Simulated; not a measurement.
# SnSb, PBE: a self-consistent calculation at fixed positions

Program: an electronic-structure code (development build), plane waves with its own PAW datasets. The cell is a known structure type with other elements put in, then strained and with its atoms displaced. It was generated, and needn't be a real material.

## Input

Lengths are in Å, energies in eV and positions fractional. Keys for the starting density, mixing and convergence are left out.

```yaml
crystal:
  lattice:
    - [0.094911, 2.949264, 3.078467]
    - [3.138605, -0.002764, 3.176142]
    - [3.110763, 3.019098, 0.025078]
  atoms:
    - { symbol: Sn, position: [0.00567, 0.066961, 0.945195] }
    - { symbol: Sb, position: [0.526549, 0.394446, 0.483966] }
kpoints:
  mp_grid: { grid: [5, 5, 5], shift: [0.0, 0.5, 0.5] }
magnetization:
  spin_polarized: false
scf:
  occupations: { method: fermi_dirac }
  lower_state_search: "off"
hamiltonian:
  pseudopotentials: { kind: paw }
  xc: pbe
basis:
  ecutwfc: 420
```

## Result

- Free energy: -12508.2099 eV per cell, -6254.1050 eV per atom (its zero depends on the PAW datasets)
- Energy extrapolated to zero smearing: -12508.1964 eV per cell
- Valence electrons: 29
- k-points at the start of the run: 63
- Spin: not polarised

Electrons near each atom are the smooth valence density's integral over a sphere (radii in Å: Sn 1.40, Sb 1.40). The spheres may overlap, only waves up to 11 Å⁻¹ are summed, and the values aren't ionic charges.

| Atom | Electrons |
|---|---|
| Sn 1 | 12.32 |
| Sb 2 | 13.22 |

Long-wave Fourier components of the smooth valence density, as its integral over the cell times exp(-iG·r), in electrons:

| h k l | d, Å | Re | Im |
|---|---|---|---|
| 0 1 0 | 3.577 | 0.53 | -9.99 |
| 1 1 1 | 3.574 | 0.87 | -6.71 |
| 0 0 1 | 3.539 | -1.31 | 2.10 |
| 1 0 0 | 3.430 | -0.67 | 1.32 |
| 1 1 0 | 3.112 | 15.6 | 0.67 |
| 0 1 1 | 3.075 | 14.8 | 5.65 |
| 1 0 1 | 2.984 | 16.6 | 1.88 |
| 1 2 1 | 2.232 | 7.18 | 3.25 |
| 0 1 -1 | 2.181 | 9.65 | -0.62 |
| 1 1 2 | 2.166 | 10.5 | 5.44 |
| 1 0 -1 | 2.145 | 11.4 | -3.78 |
| 2 1 1 | 2.128 | 11.3 | 1.78 |
| 1 -1 0 | 2.118 | 9.43 | -2.48 |
| 1 2 0 | 1.897 | 0.91 | -8.74 |

This state isn't known to be the ground state.
